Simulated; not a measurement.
# Gd2Se4Ag6, RPBE: a self-consistent calculation at fixed positions

Program: an electronic-structure code (development build), plane waves with its own PAW datasets. The cell is a known structure type with other elements put in, then strained and with its atoms displaced. It was generated, and needn't be a real material.

## Input

Lengths are in Å, energies in eV and positions fractional. Keys for the starting density, mixing and convergence are left out.

```yaml
crystal:
  lattice:
    - [0.009984, 4.270714, -0.013223]
    - [7.669648, -2.116687, 0.135063]
    - [3.198361, 0.033372, -8.0885]
  atoms:
    - { symbol: Gd, position: [0.073633, 0.252539, 0.935405] }
    - { symbol: Gd, position: [0.855689, 0.722138, 0.055592] }
    - { symbol: Se, position: [0.217955, 0.425263, 0.268707] }
    - { symbol: Se, position: [0.84542, 0.607153, 0.674948] }
    - { symbol: Ag, position: [0.614049, 0.199518, 0.342122] }
    - { symbol: Ag, position: [0.419829, 0.784667, 0.645189] }
    - { symbol: Ag, position: [0.661886, 0.376454, 0.574994] }
    - { symbol: Ag, position: [0.187913, 0.619447, 0.474082] }
    - { symbol: Ag, position: [0.044463, 0.138604, 0.58457] }
    - { symbol: Ag, position: [0.984373, 0.871949, 0.419148] }
    - { symbol: Se, position: [0.573433, 0.068322, 0.730886] }
    - { symbol: Se, position: [0.479428, 0.972813, 0.20245] }
kpoints:
  mp_grid: { grid: [5, 3, 3], shift: [0.0, 0.5, 0.5] }
magnetization:
  spin_polarized: false
scf:
  occupations: { method: gaussian, width: 0.0778 }
  lower_state_search: "off"
hamiltonian:
  pseudopotentials: { kind: paw }
  xc: rpbe
basis:
  ecutwfc: 420
```

## Result

- Free energy: -86161.3787 eV per cell, -7180.1149 eV per atom (its zero depends on the PAW datasets)
- Energy extrapolated to zero smearing: -86161.3679 eV per cell
- Valence electrons: 214
- k-points at the start of the run: 23
- Spin: not polarised

Electrons near each atom are the smooth valence density's integral over a sphere (radii in Å: Gd 1.40, Se 1.40, Ag 1.40). The spheres may overlap, only waves up to 11 Å⁻¹ are summed, and the values aren't ionic charges.

| Atom | Electrons |
|---|---|
| Gd 1 | 15.79 |
| Gd 2 | 15.76 |
| Se 3 | 15.03 |
| Se 4 | 15.73 |
| Ag 5 | 18.18 |
| Ag 6 | 18.42 |
| Ag 7 | 18.58 |
| Ag 8 | 18.71 |
| Ag 9 | 18.38 |
| Ag 10 | 18.40 |
| Se 11 | 15.54 |
| Se 12 | 15.11 |

Long-wave Fourier components of the smooth valence density, as its integral over the cell times exp(-iG·r), in electrons:

| h k l | d, Å | Re | Im |
|---|---|---|---|
| 0 0 1 | 8.141 | -60.7 | 4.56 |
| 0 1 0 | 7.184 | 7.67 | -2.04 |
| 0 1 1 | 6.678 | 3.00 | -5.73 |
| 0 1 -1 | 4.637 | 6.41 | -1.13 |
| 0 1 2 | 4.239 | 6.11 | 14.7 |
| 1 0 0 | 4.096 | 7.96 | 5.29 |
| 1 -1 0 | 4.091 | -23.0 | -3.47 |
| 0 0 2 | 4.070 | 4.35 | -25.0 |
| 1 0 1 | 3.826 | -12.0 | 4.42 |
| 0 2 1 | 3.821 | 19.6 | -5.63 |
| 1 -1 -1 | 3.802 | 19.1 | 10.6 |
| 0 2 0 | 3.592 | -20.0 | -13.1 |
| 1 -1 1 | 3.525 | 16.8 | 11.5 |
| 1 0 -1 | 3.512 | 15.6 | 2.04 |

This state isn't known to be the ground state.
